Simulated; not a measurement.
# Si4Zn4Ba2, a composed functional: a self-consistent calculation at fixed positions

Program: an electronic-structure code (development build), plane waves with its own PAW datasets. The cell is a known structure type with other elements put in, at an estimated volume, with no exact symmetry. It was generated, and needn't be a real material.

## Input

Lengths are in Å, energies in eV and positions fractional. Keys for the starting density, mixing and convergence are left out.

```yaml
crystal:
  lattice:
    - [4.49179623, -0.02156519, 0.01758032]
    - [-0.02156519, 4.45866203, 0.00663841]
    - [0.04246877, 0.0160369, 10.83693856]
  atoms:
    - { symbol: Si, position: [0.99527, 0.475753, 0.869513] }
    - { symbol: Si, position: [0.491166, 0.989742, 0.148992] }
    - { symbol: Zn, position: [0.018349, 0.541381, 0.618729] }
    - { symbol: Zn, position: [0.517938, 0.994032, 0.367846] }
    - { symbol: Ba, position: [0.96589, 0.503183, 0.253484] }
    - { symbol: Ba, position: [0.476278, 0.995295, 0.750147] }
    - { symbol: Si, position: [0.996594, 0.982065, 0.484499] }
    - { symbol: Si, position: [0.518181, 0.539723, 0.506323] }
    - { symbol: Zn, position: [0.003298, 0.987495, 0.994371] }
    - { symbol: Zn, position: [0.525666, 0.481359, 0.98581] }
kpoints:
  mp_grid: { grid: [4, 4, 2], shift: [0.5, 0.0, 0.5] }
magnetization:
  spin_polarized: false
scf:
  occupations: { method: fermi_dirac }
  lower_state_search: "off"
hamiltonian:
  pseudopotentials: { kind: paw }
  xc: { exchange: slater, correlation: pbe }
basis:
  ecutwfc: 420
```

## Result

- Free energy: -26663.7963 eV per cell, -2666.3796 eV per atom (its zero depends on the PAW datasets)
- Energy extrapolated to zero smearing: -26663.7617 eV per cell
- Valence electrons: 84
- k-points at the start of the run: 16
- Spin: not polarised

Electrons near each atom are the smooth valence density's integral over a sphere (radii in Å: Si 1.40, Zn 1.40, Ba 1.40). The spheres may overlap, only waves up to 11 Å⁻¹ are summed, and the values aren't ionic charges.

| Atom | Electrons |
|---|---|
| Si 1 | 3.15 |
| Si 2 | 3.07 |
| Zn 3 | 11.35 |
| Zn 4 | 11.47 |
| Ba 5 | 7.41 |
| Ba 6 | 7.37 |
| Si 7 | 3.09 |
| Si 8 | 3.08 |
| Zn 9 | 11.18 |
| Zn 10 | 11.20 |

Long-wave Fourier components of the smooth valence density, as its integral over the cell times exp(-iG·r), in electrons:

| h k l | d, Å | Re | Im |
|---|---|---|---|
| 0 0 1 | 10.837 | 4.01 | 0.26 |
| 0 0 2 | 5.418 | 11.3 | 3.34 |
| 1 0 0 | 4.492 | 0.10 | 2.01 |
| 0 1 0 | 4.458 | 0.43 | 3.46 |
| 1 0 1 | 4.161 | 2.93 | 6.52 |
| 1 0 -1 | 4.138 | -3.63 | -4.32 |
| 0 1 1 | 4.128 | -0.74 | -10.0 |
| 0 1 -1 | 4.119 | 1.40 | 3.38 |
| 0 0 3 | 3.612 | 25.5 | 5.33 |
| 1 0 2 | 3.471 | -0.33 | -14.4 |
| 0 1 2 | 3.448 | 0.77 | 14.2 |
| 1 0 -2 | 3.445 | 4.58 | 16.4 |
| 0 1 -2 | 3.438 | -4.09 | -14.0 |
| 1 -1 0 | 3.180 | -7.46 | -4.29 |

This state isn't known to be the ground state.
